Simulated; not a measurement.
# Ba3Sb2Cl2O5, r2SCAN: a self-consistent calculation at fixed positions

Program: an electronic-structure code (development build), plane waves with its own PAW datasets. The cell is a slab in vacuum. It was generated, and needn't be a real material.

## Input

Lengths are in Å, energies in eV and positions fractional. Keys for the starting density, mixing and convergence are left out.

```yaml
crystal:
  lattice:
    - [4.222683, 0.0, 0.0]
    - [2.052258, 12.248452, 0.0]
    - [0.0, 0.0, 20.55422853]
  atoms:
    - { symbol: Ba, position: [0.456011, 0.053088, 0.55354725] }
    - { symbol: Ba, position: [0.296556, 0.365466, 0.52233507] }
    - { symbol: Ba, position: [0.597341, 0.744022, 0.58645979] }
    - { symbol: Sb, position: [0.064511, 0.86014, 0.47012183] }
    - { symbol: Sb, position: [0.913123, 0.177725, 0.43898658] }
    - { symbol: Cl, position: [0.166417, 0.623569, 0.49558068] }
    - { symbol: Cl, position: [0.78503, 0.41591, 0.41354021] }
    - { symbol: O, position: [0.047524, 0.875276, 0.57178532] }
    - { symbol: O, position: [0.568495, 0.837872, 0.47271013] }
    - { symbol: O, position: [0.861877, 0.236933, 0.53286298] }
    - { symbol: O, position: [0.391236, 0.203794, 0.43519909] }
    - { symbol: O, position: [0.982878, 0.018288, 0.45414697] }
kpoints:
  mp_grid: { grid: [4, 2, 1], shift: [0.0, 0.0, 0.0] }
magnetization:
  spin_polarized: false
scf:
  occupations: { method: fermi_dirac }
  lower_state_search: "off"
hamiltonian:
  pseudopotentials: { kind: paw }
  xc: r2scan
efield:
  axis: 3
  dipole_correction: true
  amplitude: 0.215
basis:
  ecutwfc: 500
```

## Result

- Free energy: -35910.9509 eV per cell, -2992.5792 eV per atom (its zero depends on the PAW datasets)
- Energy extrapolated to zero smearing: -35910.9066 eV per cell
- Valence electrons: 104
- k-points at the start of the run: 6
- Spin: not polarised

Electrons near each atom are the smooth valence density's integral over a sphere (radii in Å: Ba 1.40, Sb 1.40, Cl 1.28, O 0.95). The spheres may overlap, only waves up to 11 Å⁻¹ are summed, and the values aren't ionic charges.

| Atom | Electrons |
|---|---|
| Ba 1 | 7.30 |
| Ba 2 | 7.37 |
| Ba 3 | 7.37 |
| Sb 4 | 13.30 |
| Sb 5 | 13.28 |
| Cl 6 | 6.21 |
| Cl 7 | 6.20 |
| O 8 | 5.65 |
| O 9 | 5.68 |
| O 10 | 5.66 |
| O 11 | 5.66 |
| O 12 | 5.79 |

Long-wave Fourier components of the smooth valence density, as its integral over the cell times exp(-iG·r), in electrons:

| h k l | d, Å | Re | Im |
|---|---|---|---|
| 0 0 1 | 20.554 | -96.4 | -4.10 |
| 0 1 0 | 12.248 | 22.2 | -4.27 |
| 0 1 1 | 10.522 | -30.3 | 3.93 |
| 0 1 -1 | 10.522 | -11.9 | 3.89 |
| 0 0 2 | 10.277 | 76.4 | 8.33 |
| 0 1 2 | 7.873 | 32.6 | -1.78 |
| 0 1 -2 | 7.873 | 2.95 | -3.57 |
| 0 0 3 | 6.851 | -50.0 | -12.1 |
| 0 2 0 | 6.124 | -17.1 | 9.56 |
| 0 1 3 | 5.979 | -27.3 | -2.78 |
| 0 1 -3 | 5.979 | 2.26 | 3.66 |
| 0 2 1 | 5.869 | 14.5 | -9.66 |
| 0 2 -1 | 5.869 | 17.0 | -8.53 |
| 0 2 2 | 5.261 | -9.69 | 8.25 |

This state isn't known to be the ground state.
